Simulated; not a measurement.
# S4Fe2K2, a composed functional: a self-consistent calculation at fixed positions

Program: an electronic-structure code (development build), plane waves with its own PAW datasets. The cell matches entry 1527168 of the Crystallography Open Database, at 1.048 times its volume per atom.

## Input

Lengths are in Å, energies in eV and positions fractional. Keys for the starting density, mixing and convergence are left out.

```yaml
crystal:
  lattice:
    - [3.58048736, 5.72877977, 0.0]
    - [3.58048736, -5.72877977, 0.0]
    - [2.09901881, 0.0, -5.06748153]
  atoms:
    - { symbol: S, position: [0.306, 0.084, 0.9] }
    - { symbol: S, position: [0.916, 0.694, 0.6] }
    - { symbol: S, position: [0.694, 0.916, 0.1] }
    - { symbol: S, position: [0.084, 0.306, 0.4] }
    - { symbol: Fe, position: [0.992, 0.008, 0.75] }
    - { symbol: Fe, position: [0.008, 0.992, 0.25] }
    - { symbol: K, position: [0.355, 0.645, 0.75] }
    - { symbol: K, position: [0.645, 0.355, 0.25] }
kpoints:
  mp_grid: { grid: [3, 3, 4], shift: [0.5, 0.5, 0.0] }
magnetization:
  spin_polarized: false
scf:
  occupations: { method: fermi_dirac }
  lower_state_search: "off"
hamiltonian:
  pseudopotentials: { kind: paw }
  xc: { exchange: { pbe: 0.34, rpw86: 0.66 }, correlation: lda }
basis:
  ecutwfc: 420
```

## Result

- Free energy: -15909.9735 eV per cell, -1988.7467 eV per atom (its zero depends on the PAW datasets)
- Energy extrapolated to zero smearing: -15909.8159 eV per cell
- Valence electrons: 74
- k-points at the start of the run: 14
- Spin: not polarised

Electrons near each atom are the smooth valence density's integral over a sphere (radii in Å: S 1.32, Fe 1.40, K 1.40). The spheres may overlap, only waves up to 11 Å⁻¹ are summed, and the values aren't ionic charges.

| Atom | Electrons |
|---|---|
| S 1 | 5.33 |
| S 2 | 5.33 |
| S 3 | 5.33 |
| S 4 | 5.33 |
| Fe 5 | 15.85 |
| Fe 6 | 15.85 |
| K 7 | 7.81 |
| K 8 | 7.81 |

Long-wave Fourier components of the smooth valence density, as its integral over the cell times exp(-iG·r), in electrons:

| h k l | d, Å | Re | Im |
|---|---|---|---|
| 0 1 0 | 5.729 | 24.8 | 0.00 |
| 1 0 0 | 5.729 | 24.8 | 0.00 |
| 1 -1 0 | 5.729 | 28.4 | 0.00 |
| 0 1 1 | 4.634 | -2.90 | 0.00 |
| 1 0 1 | 4.634 | 2.90 | 0.00 |
| 1 -1 1 | 3.796 | -5.73 | 0.00 |
| 1 -1 -1 | 3.796 | 5.73 | 0.00 |
| 1 1 0 | 3.308 | 25.5 | 0.00 |
| 1 -2 0 | 3.308 | 31.5 | 0.00 |
| 2 -1 0 | 3.308 | 31.5 | 0.00 |
| 0 1 -1 | 3.293 | 15.0 | 0.00 |
| 1 0 -1 | 3.293 | -15.0 | 0.00 |
| 1 -2 -1 | 3.050 | 4.72 | 0.00 |
| 2 -1 1 | 3.050 | -4.72 | 0.00 |

This state isn't known to be the ground state.
